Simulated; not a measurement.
# O4Ge2, BLYP: a self-consistent calculation at fixed positions

Program: an electronic-structure code (development build), plane waves with its own PAW datasets. The cell is a known structure type with other elements put in, then strained and with its atoms displaced. It was generated, and needn't be a real material.

## Input

Lengths are in Å, energies in eV and positions fractional. Keys for the starting density, mixing and convergence are left out.

```yaml
crystal:
  lattice:
    - [4.771788, 0.179076, 0.053504]
    - [0.179076, 5.195802, -0.046478]
    - [0.031057, -0.026978, 2.939713]
  atoms:
    - { symbol: O, position: [0.329908, 0.315265, 0.989842] }
    - { symbol: O, position: [0.208822, 0.822761, 0.450159] }
    - { symbol: O, position: [0.700514, 0.638728, 0.062467] }
    - { symbol: O, position: [0.866673, 0.1709, 0.479083] }
    - { symbol: Ge, position: [0.98894, 0.958087, 0.920128] }
    - { symbol: Ge, position: [0.536972, 0.519654, 0.552318] }
kpoints:
  mp_grid: { grid: [4, 4, 6], shift: [0.5, 0.5, 0.0] }
magnetization:
  spin_polarized: false
scf:
  occupations: { method: gaussian, width: 0.0216 }
  lower_state_search: "off"
hamiltonian:
  pseudopotentials: { kind: paw }
  xc: blyp
basis:
  ecutwfc: 420
```

## Result

- Free energy: -10884.4650 eV per cell, -1814.0775 eV per atom (its zero depends on the PAW datasets)
- Energy extrapolated to zero smearing: -10884.4650 eV per cell
- Valence electrons: 52
- k-points at the start of the run: 48
- Spin: not polarised

Electrons near each atom are the smooth valence density's integral over a sphere (radii in Å: O 0.95, Ge 1.40). The spheres may overlap, only waves up to 11 Å⁻¹ are summed, and the values aren't ionic charges.

| Atom | Electrons |
|---|---|
| O 1 | 5.53 |
| O 2 | 5.71 |
| O 3 | 5.79 |
| O 4 | 5.68 |
| Ge 5 | 13.67 |
| Ge 6 | 13.73 |

Long-wave Fourier components of the smooth valence density, as the integral over the cell of the density times exp(-iG·r), in electrons:

| h k l | d, Å | Re | Im |
|---|---|---|---|
| 0 1 0 | 5.185 | -1.03 | 3.61 |
| 1 0 0 | 4.762 | 0.98 | 2.49 |
| 1 1 0 | 3.640 | 23.4 | -2.49 |
| 1 -1 0 | 3.387 | 23.7 | -3.89 |
| 0 0 1 | 2.939 | -0.77 | 4.13 |
| 0 2 0 | 2.592 | 8.08 | 1.03 |
| 0 1 -1 | 2.578 | 7.19 | -1.08 |
| 0 1 1 | 2.536 | 8.48 | 1.60 |
| 1 0 1 | 2.527 | 8.78 | 0.62 |
| 1 0 -1 | 2.476 | 8.77 | -1.58 |
| 2 0 0 | 2.381 | 7.18 | 0.17 |
| 1 2 0 | 2.349 | 9.93 | 9.19 |
| 1 1 1 | 2.291 | -13.3 | 11.7 |
| 1 1 -1 | 2.282 | -9.17 | 1.22 |

This state isn't known to be the ground state.
